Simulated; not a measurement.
# YbIn5Co, PBE +U: a self-consistent calculation at fixed positions

Program: an electronic-structure code (development build), plane waves with its own PAW datasets. The cell matches entry 1536992 of the Crystallography Open Database, at 1.020 times its volume per atom.

## Input

Lengths are in Å, energies in eV and positions fractional. Keys for the starting density, mixing and convergence are left out.

```yaml
crystal:
  lattice:
    - [4.5888787, 0.0, 0.0]
    - [0.0, 4.5888787, 0.0]
    - [0.0, 0.0, 7.48171427]
  atoms:
    - { symbol: Yb, position: [0.0, 0.0, 0.0] }
    - { symbol: In, position: [0.5, 0.5, 0.0] }
    - { symbol: In, position: [0.5, 0.0, 0.30469] }
    - { symbol: In, position: [0.0, 0.5, 0.30469] }
    - { symbol: In, position: [0.5, 0.0, 0.69531] }
    - { symbol: In, position: [0.0, 0.5, 0.69531] }
    - { symbol: Co, position: [0.0, 0.0, 0.5] }
kpoints:
  mp_grid: { grid: [4, 4, 3], shift: [0.5, 0.5, 0.0] }
magnetization:
  spin_polarized: true
scf:
  occupations: { method: fermi_dirac }
hamiltonian:
  pseudopotentials: { kind: paw }
  xc: pbe
  hubbard:
    projectors: all-electron-ortho-atomic
    sites: [{ species: Co, l: d, u_eff: 6.87 }]
basis:
  ecutwfc: 420
```

## Result

- Free energy: -46908.8147 eV per cell, -6701.2592 eV per atom (its zero depends on the PAW datasets)
- Energy extrapolated to zero smearing: -46908.7582 eV per cell
- Valence electrons: 106
- k-points at the start of the run: 6
- Spin: collinear
- Total spin moment of the cell: about 1.6 μB

Electrons near each atom are the smooth valence density's integral over a sphere (radii in Å: Yb 1.40, In 1.40, Co 1.39). The spheres may overlap, only waves up to 11 Å⁻¹ are summed, and the values aren't ionic charges. The spin moments are the program's own, from other spheres that don't overlap.

| Atom | Electrons | Spin moment, μB |
|---|---|---|
| Yb 1 | 22.10 | -0.07 |
| In 2 | 11.52 | -0.01 |
| In 3 | 11.53 | -0.02 |
| In 4 | 11.53 | -0.02 |
| In 5 | 11.53 | -0.02 |
| In 6 | 11.53 | -0.02 |
| Co 7 | 16.52 | 1.88 |

Eigenvalues of the Hubbard occupation matrices (spin up; spin down):

- Co 7 3d: 0.96 0.96 0.96 0.98 0.99; 0.03 0.07 0.93 0.93 0.97

Long-wave Fourier components of the smooth valence density, as its integral over the cell times exp(-iG·r), in electrons:

| h k l | d, Å | Re | Im |
|---|---|---|---|
| 0 0 1 | 7.482 | 2.12 | 0.00 |
| 0 1 0 | 4.589 | 24.7 | 0.00 |
| 1 0 0 | 4.589 | 24.7 | 0.00 |
| 0 1 1 | 3.912 | -4.57 | 0.00 |
| 0 1 -1 | 3.912 | -4.57 | 0.00 |
| 1 0 1 | 3.912 | -4.57 | 0.00 |
| 1 0 -1 | 3.912 | -4.57 | 0.00 |
| 0 0 2 | 3.741 | 13.6 | 0.00 |
| 1 1 0 | 3.245 | 5.98 | 0.00 |
| 1 -1 0 | 3.245 | 5.98 | 0.00 |
| 1 1 1 | 2.977 | 21.3 | 0.00 |
| 1 1 -1 | 2.977 | 21.3 | 0.00 |
| 1 -1 1 | 2.977 | 21.3 | 0.00 |
| 1 -1 -1 | 2.977 | 21.3 | 0.00 |

This state isn't known to be the ground state.
